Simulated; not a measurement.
# Mo2Se4, HSE06: a self-consistent calculation at fixed positions

Program: an electronic-structure code (development build), plane waves with its own PAW datasets. The cell is a known structure type with other elements put in, at an estimated volume. It was generated, and needn't be a real material.

## Input

Lengths are in Å, energies in eV and positions fractional. Keys for the starting density, mixing and convergence are left out.

```yaml
crystal:
  lattice:
    - [3.334587, 0.0, 0.0]
    - [-1.667294, 2.887841, 0.0]
    - [0.0, 0.0, 12.972646]
  atoms:
    - { symbol: Mo, position: [0.33333, 0.66667, 0.25] }
    - { symbol: Mo, position: [0.66666, 0.33333, 0.75] }
    - { symbol: Se, position: [0.33333, 0.66667, 0.629] }
    - { symbol: Se, position: [0.66666, 0.33333, 0.129] }
    - { symbol: Se, position: [0.33333, 0.66667, 0.871] }
    - { symbol: Se, position: [0.66667, 0.33334, 0.371] }
kpoints:
  mp_grid: { grid: [4, 4, 1], shift: [0, 0, 0] }
magnetization:
  spin_polarized: false
scf:
  occupations: { method: fermi_dirac, width: 0.0649 }
hamiltonian:
  pseudopotentials: { kind: paw }
  xc: hse06
total_charge: -2
basis:
  ecutwfc: 420
```

## Result

The hybrid ran on the mesh above. Its free energy and density were then corrected to a 6×6×2 mesh, by adding the change that a PBE run showed between the two meshes.

- Free energy: -31775.4190 eV per cell, -5295.9032 eV per atom (its zero depends on the PAW datasets)
- Valence electrons: 94
- k-points at the start of the run: 4
- Spin: not polarised

Electrons near each atom are the smooth valence density's integral over a sphere (radii in Å: Mo 1.40, Se 1.40). The spheres may overlap, only waves up to 11 Å⁻¹ are summed, and the values aren't ionic charges.

| Atom | Electrons |
|---|---|
| Mo 1 | 13.18 |
| Mo 2 | 13.18 |
| Se 3 | 15.45 |
| Se 4 | 15.45 |
| Se 5 | 15.45 |
| Se 6 | 15.45 |

Long-wave Fourier components of the smooth valence density, as its integral over the cell times exp(-iG·r), in electrons:

| h k l | d, Å | Re | Im |
|---|---|---|---|
| 0 0 2 | 6.486 | -27.2 | 0.00 |
| 0 0 4 | 3.243 | -28.7 | 0.00 |
| 0 1 0 | 2.888 | -28.8 | 0.00 |
| 1 0 0 | 2.888 | -28.8 | 0.00 |
| 1 -1 0 | 2.888 | -28.8 | 0.00 |
| 1 0 1 | 2.819 | 13.7 | 0.00 |
| 1 0 -1 | 2.819 | -13.7 | 0.00 |
| 1 -1 1 | 2.819 | -13.7 | 0.00 |
| 1 -1 -1 | 2.819 | 13.7 | 0.00 |
| 0 1 1 | 2.819 | -13.7 | 0.00 |
| 0 1 -1 | 2.819 | 13.7 | 0.00 |
| 1 0 2 | 2.638 | 7.62 | 0.00 |
| 1 0 -2 | 2.638 | 7.62 | 0.00 |
| 1 -1 2 | 2.638 | 7.62 | 0.00 |

This state isn't known to be the ground state.
